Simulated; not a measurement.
# H2Cr, PBE: a self-consistent calculation at fixed positions

Program: an electronic-structure code (development build), plane waves with its own PAW datasets. The cell matches entry 4124683 of the Crystallography Open Database, at 1.025 times its volume per atom.

## Input

Lengths are in Å, energies in eV and positions fractional. Keys for the starting density, mixing and convergence are left out.

```yaml
crystal:
  lattice:
    - [0.0, 1.946134, 1.946134]
    - [1.946134, 0.0, 1.946134]
    - [1.946134, 1.946134, 0.0]
  atoms:
    - { symbol: H, position: [0.25, 0.25, 0.25] }
    - { symbol: H, position: [0.75, 0.75, 0.75] }
    - { symbol: Cr, position: [0.0, 0.0, 0.0] }
kpoints:
  mp_grid: { grid: [8, 8, 8], shift: [0.0, 0.0, 0.0] }
magnetization:
  spin_polarized: false
scf:
  occupations: { method: methfessel_paxton, width: 0.2261 }
  lower_state_search: "off"
hamiltonian:
  pseudopotentials: { kind: paw }
  xc: pbe
basis:
  ecutwfc: 420
```

## Result

- Free energy: -3409.0456 eV per cell, -1136.3485 eV per atom (its zero depends on the PAW datasets)
- Energy extrapolated to zero smearing: -3409.0465 eV per cell
- Valence electrons: 16
- k-points at the start of the run: 29
- Spin: not polarised

Electrons near each atom are the smooth valence density's integral over a sphere (radii in Å: H 0.66, Cr 1.40). The spheres may overlap, only waves up to 11 Å⁻¹ are summed, and the values aren't ionic charges.

| Atom | Electrons |
|---|---|
| H 1 | 0.85 |
| H 2 | 0.85 |
| Cr 3 | 14.59 |

Long-wave Fourier components of the smooth valence density, as its integral over the cell times exp(-iG·r), in electrons:

| h k l | d, Å | Re | Im |
|---|---|---|---|
| 0 0 1 | 2.247 | 7.43 | 0.00 |
| 0 1 0 | 2.247 | 7.43 | 0.00 |
| 1 0 0 | 2.247 | 7.43 | 0.00 |
| 1 1 1 | 2.247 | 7.43 | 0.00 |
| 0 1 1 | 1.946 | 5.54 | 0.00 |
| 1 0 1 | 1.946 | 5.54 | 0.00 |
| 1 1 0 | 1.946 | 5.54 | 0.00 |
| 0 1 -1 | 1.376 | 4.29 | 0.00 |
| 1 0 -1 | 1.376 | 4.29 | 0.00 |
| 1 1 2 | 1.376 | 4.29 | 0.00 |
| 1 2 1 | 1.376 | 4.29 | 0.00 |
| 1 -1 0 | 1.376 | 4.29 | 0.00 |
| 2 1 1 | 1.376 | 4.29 | 0.00 |
| 0 1 2 | 1.174 | 2.67 | 0.00 |

This state isn't known to be the ground state.
